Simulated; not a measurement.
# SeNd, PBE: a self-consistent calculation at fixed positions

Program: an electronic-structure code (development build), plane waves with its own PAW datasets. The cell is strained, with displaced atoms. It was generated, and needn't be a real material.

## Input

Lengths are in Å, energies in eV and positions fractional. Keys for the starting density, mixing and convergence are left out.

```yaml
crystal:
  lattice:
    - [-0.00446, 3.06044, 3.017185]
    - [3.003705, 0.008702, 3.004024]
    - [3.005047, 3.04862, 0.00736]
  atoms:
    - { symbol: Se, position: [0.534646, 0.511938, 0.446518] }
    - { symbol: Nd, position: [0.972527, 0.022351, 0.996045], spin: 3.0 }
kpoints:
  mp_grid: { grid: [5, 5, 5], shift: [0.5, 0.5, 0.5] }
magnetization:
  spin_polarized: true
scf:
  occupations: { method: fermi_dirac, width: 0.061 }
hamiltonian:
  pseudopotentials: { kind: paw }
  xc: pbe
basis:
  ecutwfc: 420
```

## Result

- Free energy: -12803.9162 eV per cell, -6401.9581 eV per atom (its zero depends on the PAW datasets)
- Energy extrapolated to zero smearing: -12803.8952 eV per cell
- Valence electrons: 30
- k-points at the start of the run: 63
- Spin: collinear
- Total spin moment of the cell: about 3.8 μB

Electrons near each atom are the smooth valence density's integral over a sphere (radii in Å: Se 1.40, Nd 1.40). The spheres may overlap, only waves up to 11 Å⁻¹ are summed, and the values aren't ionic charges. The spin moments are the program's own, from other spheres that don't overlap.

| Atom | Electrons | Spin moment, μB |
|---|---|---|
| Se 1 | 15.18 | -0.04 |
| Nd 2 | 11.60 | 3.46 |

Long-wave Fourier components of the smooth valence density, as the integral over the cell of the density times exp(-iG·r), in electrons:

| h k l | d, Å | Re | Im |
|---|---|---|---|
| 1 0 0 | 3.500 | -3.96 | 3.96 |
| 1 1 1 | 3.493 | -4.13 | -0.07 |
| 0 0 1 | 3.482 | -3.46 | -3.76 |
| 0 1 0 | 3.479 | -4.18 | -0.20 |
| 1 0 1 | 3.050 | 17.6 | 2.63 |
| 1 1 0 | 3.007 | 17.1 | -2.95 |
| 0 1 1 | 3.007 | 17.2 | 2.06 |
| 2 1 1 | 2.149 | 12.0 | -0.57 |
| 1 -1 0 | 2.142 | 11.9 | -0.01 |
| 1 1 2 | 2.140 | 11.5 | 3.39 |
| 0 1 -1 | 2.134 | 11.3 | -3.94 |
| 1 0 -1 | 2.128 | 10.7 | -3.79 |
| 1 2 1 | 2.124 | 12.0 | -0.57 |
| 2 0 1 | 1.839 | -4.60 | 1.67 |

This state isn't known to be the ground state. An open f shell has many self-consistent states, and a run often ends in a higher one.
